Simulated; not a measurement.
# V7O3, PBE: a self-consistent calculation at fixed positions

Program: an electronic-structure code (development build), plane waves with its own PAW datasets. The cell is a slab in vacuum. It was generated, and needn't be a real material.

## Input

Lengths are in Å, energies in eV and positions fractional. Keys for the starting density, mixing and convergence are left out.

```yaml
crystal:
  lattice:
    - [7.949521, 0.0, 0.0]
    - [0.093886, 2.845988, 0.0]
    - [0.0, 0.0, 19.407221]
  atoms:
    - { symbol: V, position: [0.901568, 0.346957, 0.153226] }
    - { symbol: V, position: [0.107922, 0.337943, 0.004781] }
    - { symbol: O, position: [0.985266, 0.815517, 0.081741] }
    - { symbol: V, position: [0.528129, 0.316116, 0.084503] }
    - { symbol: O, position: [0.818913, 0.855182, 0.232223] }
    - { symbol: O, position: [0.140749, 0.312461, 0.188197] }
    - { symbol: V, position: [0.392191, 0.328692, 0.234852] }
    - { symbol: V, position: [0.608503, 0.823843, 0.176681] }
    - { symbol: V, position: [0.757423, 0.871923, 0.044741] }
    - { symbol: V, position: [0.239404, 0.788772, 0.122909] }
kpoints:
  mp_grid: { grid: [3, 6, 1], shift: [0.0, 0.5, 0.0] }
magnetization:
  spin_polarized: false
scf:
  occupations: { method: fermi_dirac }
  lower_state_search: "off"
hamiltonian:
  pseudopotentials: { kind: paw }
  xc: pbe
basis:
  ecutwfc: 420
```

## Result

- Free energy: -22083.9118 eV per cell, -2208.3912 eV per atom (its zero depends on the PAW datasets)
- Energy extrapolated to zero smearing: -22083.6416 eV per cell
- Valence electrons: 109
- k-points at the start of the run: 9
- Spin: not polarised

Electrons near each atom are the smooth valence density's integral over a sphere (radii in Å: V 1.40, O 0.95). The spheres may overlap, only waves up to 11 Å⁻¹ are summed, and the values aren't ionic charges.

| Atom | Electrons |
|---|---|
| V 1 | 12.45 |
| V 2 | 11.78 |
| O 3 | 5.73 |
| V 4 | 12.51 |
| O 5 | 5.51 |
| O 6 | 5.65 |
| V 7 | 12.06 |
| V 8 | 12.72 |
| V 9 | 12.43 |
| V 10 | 12.33 |

Long-wave Fourier components of the smooth valence density, as its integral over the cell times exp(-iG·r), in electrons:

| h k l | d, Å | Re | Im |
|---|---|---|---|
| 0 0 1 | 19.407 | 67.7 | -68.6 |
| 0 0 2 | 9.704 | -1.65 | -64.6 |
| 1 0 0 | 7.945 | 1.66 | 3.15 |
| 1 0 1 | 7.353 | 9.42 | 9.14 |
| 1 0 -1 | 7.353 | 4.88 | -2.77 |
| 0 0 3 | 6.469 | -21.7 | -17.6 |
| 1 0 2 | 6.147 | 17.7 | 2.71 |
| 1 0 -2 | 6.147 | 7.68 | 1.01 |
| 1 0 3 | 5.016 | 12.8 | -5.33 |
| 1 0 -3 | 5.016 | 1.52 | 3.73 |
| 0 0 4 | 4.852 | 0.29 | 3.50 |
| 1 0 4 | 4.141 | 5.29 | 0.33 |
| 1 0 -4 | 4.141 | -3.19 | -2.37 |
| 2 0 0 | 3.973 | -0.12 | -4.32 |

This state isn't known to be the ground state.
